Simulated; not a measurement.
# BaAlGeCl, Hartree-Fock: a self-consistent calculation at fixed positions

Program: an electronic-structure code (development build), plane waves with its own PAW datasets. The cell is a known structure type with other elements put in, at an estimated volume. It was generated, and needn't be a real material.

## Input

Lengths are in Å, energies in eV and positions fractional. Keys for the starting density, mixing and convergence are left out.

```yaml
crystal:
  lattice:
    - [2.341292, 4.055235, 0.0]
    - [-2.341292, 4.055235, 0.0]
    - [0.0, 0.0, 5.621528]
  atoms:
    - { symbol: Ba, position: [0.0, 0.0, 0.0] }
    - { symbol: Al, position: [0.66667, 0.66666, 0.5395] }
    - { symbol: Ge, position: [0.33333, 0.33334, 0.4551] }
    - { symbol: Cl, position: [0.66667, 0.66666, 0.8703] }
kpoints:
  mp_grid: { grid: [3, 3, 2], shift: [0, 0, 0] }
magnetization:
  spin_polarized: false
scf:
  occupations: { method: gaussian, width: 0.0148 }
hamiltonian:
  pseudopotentials: { kind: paw }
  xc: hf
basis:
  ecutwfc: 420
```

## Result

The hybrid ran on the mesh above. Its free energy and density were then corrected to a 5×5×3 mesh, by adding the change that a PBE run showed between the two meshes.

- Free energy: -11731.1483 eV per cell, -2932.7871 eV per atom (its zero depends on the PAW datasets)
- Valence electrons: 34
- k-points at the start of the run: 6
- Spin: not polarised

Electrons near each atom are the smooth valence density's integral over a sphere (radii in Å: Ba 1.40, Al 1.40, Ge 1.40, Cl 1.28). The spheres may overlap, only waves up to 11 Å⁻¹ are summed, and the values aren't ionic charges.

| Atom | Electrons |
|---|---|
| Ba 1 | 7.37 |
| Al 2 | 2.64 |
| Ge 3 | 12.86 |
| Cl 4 | 6.67 |

Long-wave Fourier components of the smooth valence density, as its integral over the cell times exp(-iG·r), in electrons:

| h k l | d, Å | Re | Im |
|---|---|---|---|
| 0 0 1 | 5.622 | -2.99 | 1.06 |
| 0 1 0 | 4.055 | -3.51 | -4.78 |
| 1 0 0 | 4.055 | -3.51 | -4.78 |
| 1 1 0 | 4.055 | -3.51 | 4.78 |
| 0 1 1 | 3.289 | 2.68 | 10.2 |
| 0 1 -1 | 3.289 | 13.0 | 10.4 |
| 1 0 1 | 3.289 | 2.68 | 10.2 |
| 1 0 -1 | 3.289 | 13.0 | 10.4 |
| 1 1 1 | 3.289 | 13.0 | -10.4 |
| 1 1 -1 | 3.289 | 2.68 | -10.2 |
| 0 0 2 | 2.811 | 10.8 | 7.98 |
| 1 2 0 | 2.341 | 12.3 | 0.00 |
| 1 -1 0 | 2.341 | 12.3 | 0.00 |
| 2 1 0 | 2.341 | 12.3 | 0.00 |

This state isn't known to be the ground state.
